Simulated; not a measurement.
# CdPr, PBEsol: a self-consistent calculation at fixed positions

Program: an electronic-structure code (development build), plane waves with its own PAW datasets. The cell matches entry 1524969 of the Crystallography Open Database, at 0.989 times its volume per atom.

## Input

Lengths are in Å, energies in eV and positions fractional. Keys for the starting density, mixing and convergence are left out.

```yaml
crystal:
  lattice:
    - [3.75618131, 0.0, 0.0]
    - [0.0, 3.75618131, 0.0]
    - [0.0, 0.0, 3.88570481]
  atoms:
    - { symbol: Cd, position: [0.0, 0.0, 0.0] }
    - { symbol: Pr, position: [0.5, 0.5, 0.5] }
kpoints:
  mp_grid: { grid: [5, 5, 5], shift: [0.0, 0.0, 0.0] }
magnetization:
  spin_polarized: false
scf:
  occupations: { method: fermi_dirac }
  lower_state_search: "off"
hamiltonian:
  pseudopotentials: { kind: paw }
  xc: pbesol
basis:
  ecutwfc: 420
```

## Result

- Free energy: -15025.4720 eV per cell, -7512.7360 eV per atom (its zero depends on the PAW datasets)
- Energy extrapolated to zero smearing: -15025.2213 eV per cell
- Valence electrons: 33
- k-points at the start of the run: 18
- Spin: not polarised

Electrons near each atom are the smooth valence density's integral over a sphere (radii in Å: Cd 1.40, Pr 1.40). The spheres may overlap, only waves up to 11 Å⁻¹ are summed, and the values aren't ionic charges.

| Atom | Electrons |
|---|---|
| Cd 1 | 18.83 |
| Pr 2 | 10.41 |

Long-wave Fourier components of the smooth valence density, as the integral over the cell of the density times exp(-iG·r), in electrons:

| h k l | d, Å | Re | Im |
|---|---|---|---|
| 0 0 1 | 3.886 | 8.03 | 0.00 |
| 0 1 0 | 3.756 | 8.06 | 0.00 |
| 1 0 0 | 3.756 | 8.06 | 0.00 |
| 0 1 1 | 2.701 | 17.2 | 0.00 |
| 0 1 -1 | 2.701 | 17.2 | 0.00 |
| 1 0 1 | 2.701 | 17.2 | 0.00 |
| 1 0 -1 | 2.701 | 17.2 | 0.00 |
| 1 1 0 | 2.656 | 16.9 | 0.00 |
| 1 -1 0 | 2.656 | 16.9 | 0.00 |
| 1 1 1 | 2.193 | 6.96 | 0.00 |
| 1 1 -1 | 2.193 | 6.96 | 0.00 |
| 1 -1 1 | 2.193 | 6.96 | 0.00 |
| 1 -1 -1 | 2.193 | 6.96 | 0.00 |
| 0 0 2 | 1.943 | 11.1 | 0.00 |

This state isn't known to be the ground state. Spin polarisation was switched off, and a magnetic state may lie much lower.
